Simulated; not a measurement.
# ZrN, a composed functional: a self-consistent calculation at fixed positions

Program: an electronic-structure code (development build), plane waves with its own PAW datasets. The cell matches entry 1011361 of the Crystallography Open Database, at 1.015 times its volume per atom.

## Input

Lengths are in Å, energies in eV and positions fractional. Keys for the starting density, mixing and convergence are left out.

```yaml
crystal:
  lattice:
    - [0.0, 2.32624925, 2.32624925]
    - [2.32624925, 0.0, 2.32624925]
    - [2.32624925, 2.32624925, 0.0]
  atoms:
    - { symbol: Zr, position: [0.0, 0.0, 0.0] }
    - { symbol: "N", position: [0.5, 0.5, 0.5] }
kpoints:
  mp_grid: { grid: [7, 7, 7], shift: [0.0, 0.0, 0.0] }
magnetization:
  spin_polarized: false
scf:
  occupations: { method: fermi_dirac }
  lower_state_search: "off"
hamiltonian:
  pseudopotentials: { kind: paw }
  xc: { exchange: { b88: 0.68, pbe: 0.32 }, correlation: pbesol }
basis:
  ecutwfc: 420
```

## Result

- Free energy: -4590.1938 eV per cell, -2295.0969 eV per atom (its zero depends on the PAW datasets)
- Energy extrapolated to zero smearing: -4590.1803 eV per cell
- Valence electrons: 17
- k-points at the start of the run: 20
- Spin: not polarised

Electrons near each atom are the smooth valence density's integral over a sphere (radii in Å: Zr 1.40, N 1.02). The spheres may overlap, only waves up to 11 Å⁻¹ are summed, and the values aren't ionic charges.

| Atom | Electrons |
|---|---|
| Zr 1 | 10.25 |
| N 2 | 4.93 |

Long-wave Fourier components of the smooth valence density, as its integral over the cell times exp(-iG·r), in electrons:

| h k l | d, Å | Re | Im |
|---|---|---|---|
| 0 0 1 | 2.686 | 2.04 | 0.00 |
| 0 1 0 | 2.686 | 2.04 | 0.00 |
| 1 0 0 | 2.686 | 2.04 | 0.00 |
| 1 1 1 | 2.686 | 2.04 | 0.00 |
| 0 1 1 | 2.326 | 6.82 | 0.00 |
| 1 0 1 | 2.326 | 6.82 | 0.00 |
| 1 1 0 | 2.326 | 6.82 | 0.00 |
| 0 1 -1 | 1.645 | 3.27 | 0.00 |
| 1 0 -1 | 1.645 | 3.27 | 0.00 |
| 1 1 2 | 1.645 | 3.27 | 0.00 |
| 1 2 1 | 1.645 | 3.27 | 0.00 |
| 1 -1 0 | 1.645 | 3.27 | 0.00 |
| 2 1 1 | 1.645 | 3.27 | 0.00 |
| 0 1 2 | 1.403 | 0.27 | 0.00 |

This state isn't known to be the ground state.
